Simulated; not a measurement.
# C2ONH5, r2SCAN: a self-consistent calculation at fixed positions

Program: an electronic-structure code (development build), plane waves with its own PAW datasets. The system is an isolated atom, molecule or cluster in a periodic box.

## Input

Lengths are in Å, energies in eV and positions fractional. Keys for the starting density, mixing and convergence are left out.

```yaml
crystal:
  lattice:
    - [10.44417, 0.0, 0.0]
    - [0.0, 11.981775, 0.0]
    - [0.0, 0.0, 10.415051]
  atoms:
    - { symbol: C, position: [0.469559505, 0.372357191, 0.433882137] }
    - { symbol: C, position: [0.527687809, 0.45475715, 0.49691446] }
    - { symbol: O, position: [0.460564466, 0.526303395, 0.583239645] }
    - { symbol: "N", position: [0.49356898, 0.631366971, 0.551020566] }
    - { symbol: H, position: [0.36877589, 0.360061342, 0.454658162] }
    - { symbol: H, position: [0.522023936, 0.321451381, 0.36980695] }
    - { symbol: H, position: [0.63122411, 0.466878313, 0.481537866] }
    - { symbol: H, position: [0.424396177, 0.661426623, 0.486518604] }
    - { symbol: H, position: [0.483823444, 0.678548619, 0.63019305] }
kpoints:
  mp_grid: { grid: [1, 1, 1], shift: [0.0, 0.0, 0.0] }
magnetization:
  spin_polarized: false
scf:
  occupations: { method: cold, width: 0.0967 }
  lower_state_search: "off"
hamiltonian:
  pseudopotentials: { kind: paw }
  xc: r2scan
basis:
  ecutwfc: 500
```

## Result

- Free energy: -1533.6127 eV per cell, -170.4014 eV per atom (its zero depends on the PAW datasets)
- Energy extrapolated to zero smearing: -1533.6127 eV per cell
- Valence electrons: 24
- k-points at the start of the run: 1
- Spin: not polarised

Electrons near each atom are the smooth valence density's integral over a sphere (radii in Å: C 1.06, O 0.95, N 1.02, H 0.66). The spheres may overlap, only waves up to 11 Å⁻¹ are summed, and the values aren't ionic charges.

| Atom | Electrons |
|---|---|
| C 1 | 4.64 |
| C 2 | 4.70 |
| O 3 | 6.03 |
| N 4 | 5.64 |
| H 5 | 0.87 |
| H 6 | 0.91 |
| H 7 | 0.86 |
| H 8 | 0.92 |
| H 9 | 1.00 |

Long-wave Fourier components of the smooth valence density, as its integral over the cell times exp(-iG·r), in electrons:

| h k l | d, Å | Re | Im |
|---|---|---|---|
| 0 1 0 | 11.982 | -18.5 | 0.50 |
| 1 0 0 | 10.444 | -22.1 | -2.04 |
| 0 0 1 | 10.415 | -21.1 | 2.39 |
| 1 1 0 | 7.873 | 17.1 | 0.65 |
| 1 -1 0 | 7.873 | 16.9 | 2.13 |
| 0 1 1 | 7.861 | 12.4 | -2.96 |
| 0 1 -1 | 7.861 | 20.3 | 1.92 |
| 1 0 1 | 7.375 | 19.9 | -0.69 |
| 1 0 -1 | 7.375 | 18.9 | 4.06 |
| 1 1 1 | 6.280 | -11.9 | 2.46 |
| 1 1 -1 | 6.280 | -18.2 | -3.19 |
| 1 -1 1 | 6.280 | -19.2 | 0.11 |
| 1 -1 -1 | 6.280 | -10.7 | -3.77 |
| 0 2 0 | 5.991 | 6.96 | -0.49 |

This state isn't known to be the ground state.
